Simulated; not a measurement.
# Mg2Fe4O8, PBE +U: a self-consistent calculation at fixed positions

Program: an electronic-structure code (development build), plane waves with its own PAW datasets. The cell matches entry 1011245 of the Crystallography Open Database, at 1.015 times its volume per atom.

## Input

Lengths are in Å, energies in eV and positions fractional. Keys for the starting density, mixing and convergence are left out.

```yaml
crystal:
  lattice:
    - [0.0, 4.20081804, 4.20081804]
    - [4.20081804, 0.0, 4.20081804]
    - [4.20081804, 4.20081804, 0.0]
  atoms:
    - { symbol: Mg, position: [0.0, 0.0, 0.0], spin: 0.0 }
    - { symbol: Mg, position: [0.25, 0.25, 0.25], spin: 0.0 }
    - { symbol: Fe, position: [0.625, 0.625, 0.625], spin: 4.0 }
    - { symbol: Fe, position: [0.125, 0.625, 0.625], spin: -4.0 }
    - { symbol: Fe, position: [0.625, 0.625, 0.125], spin: 4.0 }
    - { symbol: Fe, position: [0.625, 0.125, 0.625], spin: -4.0 }
    - { symbol: O, position: [0.375, 0.375, 0.375], spin: 0.0 }
    - { symbol: O, position: [0.375, 0.875, 0.875], spin: 0.0 }
    - { symbol: O, position: [0.375, 0.375, 0.875], spin: 0.0 }
    - { symbol: O, position: [0.875, 0.375, 0.875], spin: 0.0 }
    - { symbol: O, position: [0.875, 0.375, 0.375], spin: 0.0 }
    - { symbol: O, position: [0.875, 0.875, 0.875], spin: 0.0 }
    - { symbol: O, position: [0.375, 0.875, 0.375], spin: 0.0 }
    - { symbol: O, position: [0.875, 0.875, 0.375], spin: 0.0 }
kpoints:
  mp_grid: { grid: [4, 4, 4], shift: [0.0, 0.0, 0.0] }
magnetization:
  spin_polarized: true
scf:
  occupations: { method: fermi_dirac }
hamiltonian:
  pseudopotentials: { kind: paw }
  xc: pbe
  hubbard:
    projectors: all-electron-ortho-atomic
    sites: [{ species: Fe, l: d, u_eff: 1.06 }]
basis:
  ecutwfc: 420
```

## Result

- Free energy: -26307.6734 eV per cell, -1879.1195 eV per atom (its zero depends on the PAW datasets)
- Energy extrapolated to zero smearing: -26307.6553 eV per cell
- Valence electrons: 132
- k-points at the start of the run: 18
- Spin: collinear
- Total spin moment of the cell: about 0.0 μB

Electrons near each atom are the smooth valence density's integral over a sphere (radii in Å: Mg 1.40, Fe 1.40, O 0.95). The spheres may overlap, only waves up to 11 Å⁻¹ are summed, and the values aren't ionic charges. The spin moments are the program's own, from other spheres that don't overlap.

| Atom | Electrons | Spin moment, μB |
|---|---|---|
| Mg 1 | 10.93 | 0.00 |
| Mg 2 | 10.93 | 0.00 |
| Fe 3 | 15.45 | 3.84 |
| Fe 4 | 15.45 | -3.84 |
| Fe 5 | 15.45 | 3.84 |
| Fe 6 | 15.45 | -3.84 |
| O 7 | 5.71 | -0.11 |
| O 8 | 5.71 | 0.11 |
| O 9 | 5.71 | -0.11 |
| O 10 | 5.71 | 0.11 |
| O 11 | 5.71 | 0.11 |
| O 12 | 5.71 | -0.11 |
| O 13 | 5.71 | 0.11 |
| O 14 | 5.71 | -0.11 |

Long-wave Fourier components of the smooth valence density, as its integral over the cell times exp(-iG·r), in electrons:

| h k l | d, Å | Re | Im |
|---|---|---|---|
| 0 0 1 | 4.851 | -10.7 | 10.7 |
| 0 1 0 | 4.851 | -10.7 | 10.7 |
| 1 0 0 | 4.851 | -10.7 | 10.7 |
| 1 1 1 | 4.851 | -10.7 | -10.7 |
| 0 1 -1 | 2.970 | 14.2 | 0.00 |
| 1 0 -1 | 2.970 | 14.2 | 0.00 |
| 1 1 2 | 2.970 | 14.2 | 0.00 |
| 1 -1 0 | 2.970 | 14.2 | 0.00 |
| 1 2 1 | 2.970 | 14.2 | 0.00 |
| 2 1 1 | 2.970 | 14.2 | 0.00 |
| 0 1 2 | 2.533 | 20.9 | 20.9 |
| 0 2 1 | 2.533 | 20.9 | 20.9 |
| 1 0 2 | 2.533 | 20.9 | 20.9 |
| 1 1 -1 | 2.533 | 20.9 | -20.9 |

This state isn't known to be the ground state.
